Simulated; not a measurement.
# SnNH3Cl, r2SCAN: a self-consistent calculation at fixed positions

Program: an electronic-structure code (development build), plane waves with its own PAW datasets. The system is an isolated atom, molecule or cluster in a periodic box.

## Input

Lengths are in Å, energies in eV and positions fractional. Keys for the starting density, mixing and convergence are left out.

```yaml
crystal:
  lattice:
    - [9.025182, 0.0, 0.0]
    - [0.0, 10.957489, 0.0]
    - [0.0, 0.0, 9.982727]
  atoms:
    - { symbol: Sn, position: [0.390497338, 0.540809744, 0.519151288] }
    - { symbol: "N", position: [0.526800953, 0.406529914, 0.567045271] }
    - { symbol: H, position: [0.609502662, 0.41510179, 0.497408148] }
    - { symbol: H, position: [0.556365354, 0.414155069, 0.646959247] }
    - { symbol: H, position: [0.468238815, 0.321634763, 0.549743195] }
    - { symbol: Cl, position: [0.468703273, 0.678365237, 0.353040753] }
kpoints:
  mp_grid: { grid: [1, 1, 1], shift: [0.0, 0.0, 0.0] }
magnetization:
  spin_polarized: false
scf:
  occupations: { method: fermi_dirac }
  lower_state_search: "off"
hamiltonian:
  pseudopotentials: { kind: paw }
  xc: r2scan
total_charge: 1
basis:
  ecutwfc: 500
```

## Result

- Free energy: -7550.2814 eV per cell, -1258.3802 eV per atom (its zero depends on the PAW datasets)
- Energy extrapolated to zero smearing: -7550.2814 eV per cell
- Valence electrons: 28
- k-points at the start of the run: 1
- Spin: not polarised

Electrons near each atom are the smooth valence density's integral over a sphere (radii in Å: Sn 1.40, N 1.02, H 0.66, Cl 1.28). The spheres may overlap, only waves up to 11 Å⁻¹ are summed, and the values aren't ionic charges.

| Atom | Electrons |
|---|---|
| Sn 1 | 12.31 |
| N 2 | 5.74 |
| H 3 | 0.93 |
| H 4 | 1.34 |
| H 5 | 0.81 |
| Cl 6 | 6.17 |

Long-wave Fourier components of the smooth valence density, as its integral over the cell times exp(-iG·r), in electrons:

| h k l | d, Å | Re | Im |
|---|---|---|---|
| 0 1 0 | 10.957 | -21.2 | 5.16 |
| 0 0 1 | 9.983 | -23.1 | -0.92 |
| 1 0 0 | 9.025 | -22.9 | -7.92 |
| 0 1 1 | 7.380 | 24.1 | -4.36 |
| 0 1 -1 | 7.380 | 12.6 | -1.45 |
| 1 1 0 | 6.966 | 20.7 | 2.82 |
| 1 -1 0 | 6.966 | 13.2 | 10.8 |
| 1 0 1 | 6.695 | 18.2 | 8.16 |
| 1 0 -1 | 6.695 | 19.1 | 6.03 |
| 1 1 1 | 5.713 | -23.1 | -3.59 |
| 1 1 -1 | 5.713 | -12.1 | -5.05 |
| 1 -1 1 | 5.713 | -6.23 | -6.88 |
| 1 -1 -1 | 5.713 | -16.7 | -9.74 |
| 0 2 0 | 5.479 | 8.36 | -4.14 |

This state isn't known to be the ground state.
